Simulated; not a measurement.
# S2O8H4, a composed functional: a self-consistent calculation at fixed positions

Program: an electronic-structure code (development build), plane waves with its own PAW datasets. The cell is a known structure type with other elements put in, at an estimated volume, with no exact symmetry. It was generated, and needn't be a real material.

## Input

Lengths are in Å, energies in eV and positions fractional. Keys for the starting density, mixing and convergence are left out.

```yaml
crystal:
  lattice:
    - [0.02787014, 4.65581044, 0.01657154]
    - [4.06135805, -2.30362917, 0.04283992]
    - [-1.04957132, 2.29402871, -8.09527304]
  atoms:
    - { symbol: S, position: [0.115284, 0.757243, 0.738327] }
    - { symbol: S, position: [0.928955, 0.251518, 0.252722] }
    - { symbol: O, position: [0.741224, 0.474264, 0.824351] }
    - { symbol: O, position: [0.054107, 0.959439, 0.671379] }
    - { symbol: O, position: [0.260082, 0.507094, 0.185725] }
    - { symbol: O, position: [0.925502, 0.005491, 0.318234] }
    - { symbol: O, position: [0.29547, 0.907215, 0.882696] }
    - { symbol: O, position: [0.252579, 0.577741, 0.595499] }
    - { symbol: O, position: [0.727839, 0.100266, 0.116336] }
    - { symbol: O, position: [0.734487, 0.404287, 0.399062] }
    - { symbol: H, position: [0.482193, 0.129178, 0.864963] }
    - { symbol: H, position: [0.262694, 0.408159, 0.642009] }
    - { symbol: H, position: [0.530863, 0.900668, 0.136681] }
    - { symbol: H, position: [0.769345, 0.618938, 0.362356] }
kpoints:
  mp_grid: { grid: [5, 5, 3], shift: [0.5, 0.5, 0.5] }
magnetization:
  spin_polarized: false
scf:
  occupations: { method: fermi_dirac }
  lower_state_search: "off"
hamiltonian:
  pseudopotentials: { kind: paw }
  xc: { exchange: r2scan, correlation: pbe }
basis:
  ecutwfc: 500
```

## Result

- Free energy: -6418.3941 eV per cell, -458.4567 eV per atom (its zero depends on the PAW datasets)
- Energy extrapolated to zero smearing: -6418.3941 eV per cell
- Valence electrons: 64
- k-points at the start of the run: 38
- Spin: not polarised

Electrons near each atom are the smooth valence density's integral over a sphere (radii in Å: S 1.32, O 0.95, H 0.66). The spheres may overlap, only waves up to 11 Å⁻¹ are summed, and the values aren't ionic charges.

| Atom | Electrons |
|---|---|
| S 1 | 9.74 |
| S 2 | 10.11 |
| O 3 | 5.72 |
| O 4 | 6.08 |
| O 5 | 5.94 |
| O 6 | 6.10 |
| O 7 | 6.10 |
| O 8 | 6.12 |
| O 9 | 6.16 |
| O 10 | 5.99 |
| H 11 | 0.99 |
| H 12 | 0.96 |
| H 13 | 1.08 |
| H 14 | 0.85 |

Long-wave Fourier components of the smooth valence density, as its integral over the cell times exp(-iG·r), in electrons:

| h k l | d, Å | Re | Im |
|---|---|---|---|
| 0 0 1 | 8.089 | -1.49 | -0.46 |
| 0 0 2 | 4.045 | -15.3 | -0.13 |
| 0 1 0 | 4.034 | -0.44 | -0.23 |
| 1 0 0 | 4.004 | 10.4 | 0.24 |
| 1 -1 1 | 3.956 | 12.4 | -1.23 |
| 1 0 1 | 3.860 | 4.53 | -0.07 |
| 1 -1 0 | 3.837 | -7.18 | 0.31 |
| 0 1 -1 | 3.835 | 17.8 | -0.87 |
| 0 1 1 | 3.421 | -6.03 | -0.86 |
| 1 0 -1 | 3.367 | -16.1 | 1.13 |
| 1 -1 2 | 3.325 | 14.6 | -1.35 |
| 1 0 2 | 3.125 | -19.4 | -1.37 |
| 1 -1 -1 | 3.124 | -21.8 | 1.63 |
| 0 1 -2 | 3.084 | -3.01 | 0.11 |

This state isn't known to be the ground state.
